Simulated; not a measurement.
# Li2SiAlO6, r2SCAN: a self-consistent calculation at fixed positions

Program: an electronic-structure code (development build), plane waves with its own PAW datasets. The cell is a known structure type with other elements put in, at an estimated volume. It was generated, and needn't be a real material.

## Input

Lengths are in Å, energies in eV and positions fractional. Keys for the starting density, mixing and convergence are left out.

```yaml
crystal:
  lattice:
    - [2.325392, 4.027694, 0.0]
    - [-2.325392, 4.027694, 0.0]
    - [0.0, -2.68513, 4.448155]
  atoms:
    - { symbol: Li, position: [0.30167, 0.30167, 0.90501] }
    - { symbol: Li, position: [0.03233, 0.03233, 0.09699] }
    - { symbol: Si, position: [0.50701, 0.50701, 0.52103] }
    - { symbol: Al, position: [0.82695, 0.82695, 0.48085] }
    - { symbol: O, position: [0.873, 0.617, 0.725] }
    - { symbol: O, position: [0.235, 0.873, 0.725] }
    - { symbol: O, position: [0.617, 0.235, 0.725] }
    - { symbol: O, position: [0.103, 0.455, 0.275] }
    - { symbol: O, position: [0.717, 0.103, 0.275] }
    - { symbol: O, position: [0.455, 0.717, 0.275] }
kpoints:
  mp_grid: { grid: [5, 5, 4], shift: [0.5, 0.5, 0.5] }
magnetization:
  spin_polarized: false
scf:
  occupations: { method: fermi_dirac }
  lower_state_search: "off"
hamiltonian:
  pseudopotentials: { kind: paw }
  xc: r2scan
basis:
  ecutwfc: 500
```

## Result

- Free energy: -5004.6204 eV per cell, -500.4620 eV per atom (its zero depends on the PAW datasets)
- Energy extrapolated to zero smearing: -5004.4533 eV per cell
- Valence electrons: 49
- k-points at the start of the run: 50
- Spin: not polarised

Electrons near each atom are the smooth valence density's integral over a sphere (radii in Å: Li 1.40, Si 1.40, Al 1.40, O 0.95). The spheres may overlap, only waves up to 11 Å⁻¹ are summed, and the values aren't ionic charges.

| Atom | Electrons |
|---|---|
| Li 1 | 3.89 |
| Li 2 | 3.95 |
| Si 3 | 6.63 |
| Al 4 | 5.53 |
| O 5 | 5.79 |
| O 6 | 5.79 |
| O 7 | 5.79 |
| O 8 | 5.77 |
| O 9 | 5.77 |
| O 10 | 5.77 |

Long-wave Fourier components of the smooth valence density, as its integral over the cell times exp(-iG·r), in electrons:

| h k l | d, Å | Re | Im |
|---|---|---|---|
| 0 0 1 | 4.448 | -4.49 | 0.09 |
| 0 1 0 | 3.856 | -1.33 | 0.98 |
| 1 0 0 | 3.856 | -1.33 | 0.98 |
| 1 1 -1 | 3.856 | -1.33 | -0.98 |
| 1 0 -1 | 3.448 | 2.73 | -3.30 |
| 1 1 0 | 3.448 | 2.73 | 3.30 |
| 0 1 -1 | 3.448 | 2.73 | -3.30 |
| 1 0 1 | 2.569 | 1.17 | -1.93 |
| 0 1 1 | 2.569 | 1.17 | -1.93 |
| 1 1 -2 | 2.569 | 1.17 | 1.93 |
| 1 -1 0 | 2.325 | -6.72 | 0.05 |
| 2 1 -1 | 2.325 | -6.72 | -0.05 |
| 1 2 -1 | 2.325 | -6.72 | 0.05 |
| 0 1 -2 | 2.225 | -0.28 | 0.17 |

This state isn't known to be the ground state.
